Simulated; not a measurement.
# Sc2, r2SCAN: a self-consistent calculation at fixed positions

Program: an electronic-structure code (development build), plane waves with its own PAW datasets. The cell is a known structure type with other elements put in, at an estimated volume. It was generated, and needn't be a real material.

## Input

Lengths are in Å, energies in eV and positions fractional. Keys for the starting density, mixing and convergence are left out.

```yaml
crystal:
  lattice:
    - [2.733356, 0.0, 0.0]
    - [-1.366678, 2.367156, 0.0]
    - [0.0, 0.0, 4.411116]
  atoms:
    - { symbol: Sc, position: [0.3333, 0.6667, 0.25] }
    - { symbol: Sc, position: [0.6666, 0.3333, 0.75] }
kpoints:
  mp_grid: { grid: [7, 7, 4], shift: [0.0, 0.0, 0.0] }
magnetization:
  spin_polarized: false
scf:
  occupations: { method: tetrahedron }
  lower_state_search: "off"
hamiltonian:
  pseudopotentials: { kind: paw }
  xc: r2scan
basis:
  ecutwfc: 500
```

## Result

- Free energy: -4277.9369 eV per cell, -2138.9685 eV per atom (its zero depends on the PAW datasets)
- Valence electrons: 22
- k-points at the start of the run: 48
- Spin: not polarised

Electrons near each atom are the smooth valence density's integral over a sphere (radii in Å: Sc 1.40). The spheres may overlap, only waves up to 11 Å⁻¹ are summed, and the values aren't ionic charges.

| Atom | Electrons |
|---|---|
| Sc 1 | 10.38 |
| Sc 2 | 10.38 |

Long-wave Fourier components of the smooth valence density, as its integral over the cell times exp(-iG·r), in electrons:

| h k l | d, Å | Re | Im |
|---|---|---|---|
| 0 1 0 | 2.367 | -5.03 | 0.00 |
| 1 0 0 | 2.367 | -5.03 | 0.00 |
| 1 -1 0 | 2.367 | -5.03 | 0.00 |
| 0 0 2 | 2.206 | -9.25 | 0.00 |
| 0 1 1 | 2.086 | 7.51 | 0.00 |
| 0 1 -1 | 2.086 | -7.51 | 0.00 |
| 1 0 1 | 2.086 | -7.51 | 0.00 |
| 1 0 -1 | 2.086 | 7.51 | 0.00 |
| 1 -1 1 | 2.086 | 7.51 | 0.00 |
| 1 -1 -1 | 2.086 | -7.51 | 0.00 |
| 0 1 2 | 1.614 | 2.91 | 0.00 |
| 0 1 -2 | 1.614 | 2.91 | 0.00 |
| 1 0 2 | 1.614 | 2.91 | 0.00 |
| 1 0 -2 | 1.614 | 2.91 | 0.00 |

This state isn't known to be the ground state.
